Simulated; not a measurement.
# Ga2AgS4, r2SCAN: a self-consistent calculation at fixed positions

Program: an electronic-structure code (development build), plane waves with its own PAW datasets. The cell is a crystal's, with a point defect. It was generated, and needn't be a real material.

## Input

Lengths are in Å, energies in eV and positions fractional. Keys for the starting density, mixing and convergence are left out.

```yaml
crystal:
  lattice:
    - [-0.001816, 5.331021, 0.021839]
    - [5.34646, -0.001816, 0.02762]
    - [2.646662, 2.644313, -4.982868]
  atoms:
    - { symbol: Ga, position: [0.965611, 0.97999, 0.016749] }
    - { symbol: Ag, position: [0.506859, 0.483519, 0.985191] }
    - { symbol: Ga, position: [0.746315, 0.239219, 0.494822] }
    - { symbol: S, position: [0.424327, 0.445719, 0.719796] }
    - { symbol: S, position: [0.609113, 0.156434, 0.24824] }
    - { symbol: S, position: [0.88622, 0.898424, 0.705641] }
    - { symbol: S, position: [0.157532, 0.588274, 0.271342] }
kpoints:
  mp_grid: { grid: [4, 4, 4], shift: [0.0, 0.0, 0.5] }
magnetization:
  spin_polarized: false
scf:
  occupations: { method: gaussian, width: 0.1162 }
  lower_state_search: "off"
hamiltonian:
  pseudopotentials: { kind: paw }
  xc: r2scan
total_charge: -1
basis:
  ecutwfc: 500
```

## Result

- Free energy: -18800.0970 eV per cell, -2685.7281 eV per atom (its zero depends on the PAW datasets)
- Energy extrapolated to zero smearing: -18800.0970 eV per cell
- Valence electrons: 70
- k-points at the start of the run: 32
- Spin: not polarised

Electrons near each atom are the smooth valence density's integral over a sphere (radii in Å: Ga 1.40, Ag 1.40, S 1.32). The spheres may overlap, only waves up to 11 Å⁻¹ are summed, and the values aren't ionic charges.

| Atom | Electrons |
|---|---|
| Ga 1 | 11.94 |
| Ag 2 | 19.22 |
| Ga 3 | 12.70 |
| S 4 | 5.91 |
| S 5 | 5.83 |
| S 6 | 5.60 |
| S 7 | 5.51 |

Long-wave Fourier components of the smooth valence density, as its integral over the cell times exp(-iG·r), in electrons:

| h k l | d, Å | Re | Im |
|---|---|---|---|
| 0 0 1 | 5.007 | 13.3 | -0.18 |
| 0 1 0 | 4.737 | -6.23 | -11.3 |
| 1 0 0 | 4.722 | -7.05 | 13.8 |
| 0 1 1 | 4.696 | -7.77 | 7.63 |
| 1 0 1 | 4.690 | -6.58 | -9.97 |
| 1 -1 0 | 3.776 | 14.6 | 0.46 |
| 1 1 1 | 3.773 | 14.5 | 4.35 |
| 1 1 0 | 3.033 | 32.9 | 14.6 |
| 1 -1 1 | 3.017 | 29.6 | 9.05 |
| 1 -1 -1 | 3.013 | 29.5 | -12.5 |
| 1 1 2 | 2.995 | 29.2 | -4.62 |
| 0 1 -1 | 2.845 | -2.44 | 9.80 |
| 1 0 -1 | 2.840 | -3.15 | -4.40 |
| 1 0 2 | 2.819 | -2.08 | 7.16 |

This state isn't known to be the ground state.
